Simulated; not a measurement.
# IrRb2Cl6, PBE: a self-consistent calculation at fixed positions

Program: an electronic-structure code (development build), plane waves with its own PAW datasets. The cell is a known structure type with other elements put in, at an estimated volume. It was generated, and needn't be a real material.

## Input

Lengths are in Å, energies in eV and positions fractional. Keys for the starting density, mixing and convergence are left out.

```yaml
crystal:
  lattice:
    - [0.0, 5.005591, 5.005591]
    - [5.005591, 0.0, 5.005591]
    - [5.005591, 5.005591, 0.0]
  atoms:
    - { symbol: Ir, position: [0.0, 0.0, 0.0] }
    - { symbol: Rb, position: [0.25, 0.25, 0.25] }
    - { symbol: Rb, position: [0.75, 0.75, 0.75] }
    - { symbol: Cl, position: [0.77, 0.23, 0.23] }
    - { symbol: Cl, position: [0.23, 0.77, 0.23] }
    - { symbol: Cl, position: [0.23, 0.77, 0.77] }
    - { symbol: Cl, position: [0.77, 0.23, 0.77] }
    - { symbol: Cl, position: [0.23, 0.23, 0.77] }
    - { symbol: Cl, position: [0.77, 0.77, 0.23] }
kpoints:
  mp_grid: { grid: [3, 3, 3], shift: [0.0, 0.0, 0.0] }
magnetization:
  spin_polarized: false
scf:
  occupations: { method: methfessel_paxton, width: 0.0291 }
  lower_state_search: "off"
hamiltonian:
  pseudopotentials: { kind: paw }
  xc: pbe
basis:
  ecutwfc: 420
```

## Result

- Free energy: -24957.7230 eV per cell, -2773.0803 eV per atom (its zero depends on the PAW datasets)
- Energy extrapolated to zero smearing: -24957.7216 eV per cell
- Valence electrons: 77
- k-points at the start of the run: 4
- Spin: not polarised

Electrons near each atom are the smooth valence density's integral over a sphere (radii in Å: Ir 1.40, Rb 1.40, Cl 1.28). The spheres may overlap, only waves up to 11 Å⁻¹ are summed, and the values aren't ionic charges.

| Atom | Electrons |
|---|---|
| Ir 1 | 16.20 |
| Rb 2 | 7.44 |
| Rb 3 | 7.44 |
| Cl 4 | 6.27 |
| Cl 5 | 6.27 |
| Cl 6 | 6.27 |
| Cl 7 | 6.27 |
| Cl 8 | 6.27 |
| Cl 9 | 6.27 |

Long-wave Fourier components of the smooth valence density, as its integral over the cell times exp(-iG·r), in electrons:

| h k l | d, Å | Re | Im |
|---|---|---|---|
| 0 0 1 | 5.780 | 18.8 | 0.00 |
| 0 1 0 | 5.780 | 18.8 | 0.00 |
| 1 0 0 | 5.780 | 18.8 | 0.00 |
| 1 1 1 | 5.780 | 18.8 | 0.00 |
| 0 1 1 | 5.006 | 12.0 | 0.00 |
| 1 0 1 | 5.006 | 12.0 | 0.00 |
| 1 1 0 | 5.006 | 12.0 | 0.00 |
| 0 1 -1 | 3.539 | 13.1 | 0.00 |
| 1 0 -1 | 3.539 | 13.1 | 0.00 |
| 1 1 2 | 3.539 | 13.1 | 0.00 |
| 1 2 1 | 3.539 | 13.1 | 0.00 |
| 1 -1 0 | 3.539 | 13.1 | 0.00 |
| 2 1 1 | 3.539 | 13.1 | 0.00 |
| 0 1 2 | 3.018 | 9.03 | 0.00 |

This state isn't known to be the ground state.
